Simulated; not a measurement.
# O, a composed functional: a self-consistent calculation at fixed positions

Program: an electronic-structure code (development build), plane waves with its own PAW datasets. The system is an isolated atom, molecule or cluster in a periodic box.

## Input

Lengths are in Å, energies in eV and positions fractional. Keys for the starting density, mixing and convergence are left out.

```yaml
crystal:
  lattice:
    - [10.383597, 0.0, 0.0]
    - [0.0, 11.180532, 0.0]
    - [0.0, 0.0, 9.704274]
  atoms:
    - { symbol: O, position: [0.272854, 0.337045, 0.65256] }
kpoints:
  mp_grid: { grid: [1, 1, 1], shift: [0.0, 0.0, 0.0] }
magnetization:
  spin_polarized: false
scf:
  occupations: { method: fermi_dirac }
  lower_state_search: "off"
hamiltonian:
  pseudopotentials: { kind: paw }
  xc: { exchange: pbe, correlation: lda }
basis:
  ecutwfc: 420
```

## Result

- Free energy: -568.5564 eV per cell, -568.5564 eV per atom (its zero depends on the PAW datasets)
- Energy extrapolated to zero smearing: -568.3655 eV per cell
- Valence electrons: 6
- k-points at the start of the run: 1
- Spin: not polarised

Electrons near each atom are the smooth valence density's integral over a sphere (radii in Å: O 0.95). The spheres may overlap, only waves up to 11 Å⁻¹ are summed, and the values aren't ionic charges.

| Atom | Electrons |
|---|---|
| O 1 | 5.00 |

Long-wave Fourier components of the smooth valence density, as its integral over the cell times exp(-iG·r), in electrons:

| h k l | d, Å | Re | Im |
|---|---|---|---|
| 0 1 0 | 11.181 | -3.03 | -4.98 |
| 1 0 0 | 10.384 | -0.83 | -5.74 |
| 0 0 1 | 9.704 | -3.32 | 4.73 |
| 1 1 0 | 7.609 | -4.35 | 3.59 |
| 1 -1 0 | 7.609 | 5.19 | 2.22 |
| 0 1 1 | 7.329 | 5.61 | 0.37 |
| 0 1 -1 | 7.329 | -2.25 | 5.15 |
| 1 0 1 | 7.090 | 4.99 | 2.53 |
| 1 0 -1 | 7.090 | -4.07 | 3.84 |
| 1 1 1 | 5.988 | -0.43 | -5.42 |
| 1 1 -1 | 5.988 | 5.25 | 1.44 |
| 1 -1 1 | 5.988 | -4.62 | 2.87 |
| 1 -1 -1 | 5.988 | -1.13 | -5.32 |
| 0 2 0 | 5.590 | -2.46 | 4.77 |

This state isn't known to be the ground state.
